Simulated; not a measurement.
# Pt4Ho2, PBE: a self-consistent calculation at fixed positions

Program: an electronic-structure code (development build), plane waves with its own PAW datasets. The cell is strained, with displaced atoms. It was generated, and needn't be a real material.

## Input

Lengths are in Å, energies in eV and positions fractional. Keys for the starting density, mixing and convergence are left out.

```yaml
crystal:
  lattice:
    - [-0.008398, 3.699678, 3.747651]
    - [3.800653, -0.039119, 3.778371]
    - [3.763619, 3.693365, -0.002085]
  atoms:
    - { symbol: Pt, position: [0.641525, 0.61146, 0.62535] }
    - { symbol: Pt, position: [0.132838, 0.608227, 0.634182] }
    - { symbol: Pt, position: [0.621365, 0.633522, 0.132529] }
    - { symbol: Pt, position: [0.616478, 0.113921, 0.637081] }
    - { symbol: Ho, position: [0.973635, 0.016408, 0.001706] }
    - { symbol: Ho, position: [0.243096, 0.247972, 0.263923] }
kpoints:
  mp_grid: { grid: [4, 4, 4], shift: [0.5, 0.0, 0.0] }
magnetization:
  spin_polarized: false
scf:
  occupations: { method: fermi_dirac }
  lower_state_search: "off"
hamiltonian:
  pseudopotentials: { kind: paw }
  xc: pbe
basis:
  ecutwfc: 420
```

## Result

- Free energy: -72731.9541 eV per cell, -12121.9924 eV per atom (its zero depends on the PAW datasets)
- Energy extrapolated to zero smearing: -72731.2562 eV per cell
- Valence electrons: 114
- k-points at the start of the run: 32
- Spin: not polarised

Electrons near each atom are the smooth valence density's integral over a sphere (radii in Å: Pt 1.40, Ho 1.40). The spheres may overlap, only waves up to 11 Å⁻¹ are summed, and the values aren't ionic charges.

| Atom | Electrons |
|---|---|
| Pt 1 | 17.27 |
| Pt 2 | 17.25 |
| Pt 3 | 17.26 |
| Pt 4 | 17.25 |
| Ho 5 | 19.07 |
| Ho 6 | 19.06 |

Long-wave Fourier components of the smooth valence density, as its integral over the cell times exp(-iG·r), in electrons:

| h k l | d, Å | Re | Im |
|---|---|---|---|
| 0 1 0 | 4.377 | -3.69 | 0.75 |
| 1 0 0 | 4.330 | -2.86 | 5.69 |
| 0 0 1 | 4.320 | -3.73 | 3.92 |
| 1 1 1 | 4.316 | -2.76 | -2.18 |
| 0 1 1 | 3.786 | 3.04 | -0.61 |
| 1 1 0 | 3.764 | -2.97 | -0.02 |
| 1 0 1 | 3.716 | -0.13 | 3.07 |
| 1 2 1 | 2.679 | 24.8 | -2.90 |
| 1 -1 0 | 2.668 | 24.3 | 4.27 |
| 1 0 -1 | 2.659 | 24.3 | 3.31 |
| 0 1 -1 | 2.656 | 24.5 | 1.15 |
| 1 1 2 | 2.636 | 24.5 | -0.37 |
| 2 1 1 | 2.633 | 24.2 | 4.92 |
| 0 2 1 | 2.292 | 19.4 | 22.7 |

This state isn't known to be the ground state.
